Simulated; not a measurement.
# Ni2Mn2, a composed functional: a self-consistent calculation at fixed positions

Program: an electronic-structure code (development build), plane waves with its own PAW datasets. The cell is strained, with displaced atoms. It was generated, and needn't be a real material.

## Input

Lengths are in Å, energies in eV and positions fractional. Keys for the starting density, mixing and convergence are left out.

```yaml
crystal:
  lattice:
    - [2.548079, -0.059464, -3.521259]
    - [-0.005978, 2.652244, 0.04]
    - [2.670994, 0.047509, 3.613181]
  atoms:
    - { symbol: Ni, position: [0.999427, 0.365861, 0.495379], spin: 2.0 }
    - { symbol: Ni, position: [0.542678, 0.390383, 0.998457], spin: 2.0 }
    - { symbol: Mn, position: [0.014405, 0.010093, 0.017313], spin: 4.5 }
    - { symbol: Mn, position: [0.492346, 0.000568, 0.490445], spin: 4.5 }
kpoints:
  mp_grid: { grid: [3, 4, 3], shift: [0, 0, 0] }
magnetization:
  spin_polarized: true
scf:
  occupations: { method: fermi_dirac }
hamiltonian:
  pseudopotentials: { kind: paw }
  xc:
    exchange: pbe
    correlation: pbe
    exx: { coeff: 0.298, omega: 0.307 }
basis:
  ecutwfc: 420
```

## Result

The hybrid ran on the mesh above. Its free energy and density were then corrected to a 4×7×4 mesh, by adding the change that a PBE run showed between the two meshes.

- Free energy: -19470.7634 eV per cell, -4867.6908 eV per atom (its zero depends on the PAW datasets)
- Valence electrons: 66
- k-points at the start of the run: 19
- Spin: collinear
- Total spin moment of the cell: about 9.3 μB

Electrons near each atom are the smooth valence density's integral over a sphere (radii in Å: Ni 1.38, Mn 1.40). The spheres may overlap, only waves up to 11 Å⁻¹ are summed, and the values aren't ionic charges. The spin moments are the program's own, from other spheres that don't overlap.

| Atom | Electrons | Spin moment, μB |
|---|---|---|
| Ni 1 | 17.96 | 0.85 |
| Ni 2 | 17.96 | 0.88 |
| Mn 3 | 14.59 | 3.80 |
| Mn 4 | 14.54 | 3.87 |

Long-wave Fourier components of the smooth valence density, as the integral over the cell of the density times exp(-iG·r), in electrons:

| h k l | d, Å | Re | Im |
|---|---|---|---|
| 0 0 1 | 4.282 | -0.04 | -2.39 |
| 1 0 0 | 4.141 | 0.52 | 2.47 |
| 1 0 -1 | 3.564 | -6.11 | 4.52 |
| 0 1 0 | 2.651 | 0.70 | -18.4 |
| 1 0 1 | 2.608 | -6.32 | 1.99 |
| 0 1 1 | 2.268 | -1.55 | -0.50 |
| 1 -1 0 | 2.255 | -1.05 | -1.50 |
| 0 1 -1 | 2.240 | -1.02 | 2.04 |
| 1 1 0 | 2.211 | 2.76 | -5.50 |
| 1 0 -2 | 2.192 | 0.40 | 4.21 |
| 1 -1 -1 | 2.159 | 29.6 | -17.1 |
| 0 0 2 | 2.141 | 37.8 | 0.10 |
| 2 0 -1 | 2.135 | -1.62 | -6.34 |
| 1 1 -1 | 2.097 | 33.2 | 11.8 |

This state isn't known to be the ground state. The atoms' spin moments are those before the correction to the finer mesh.
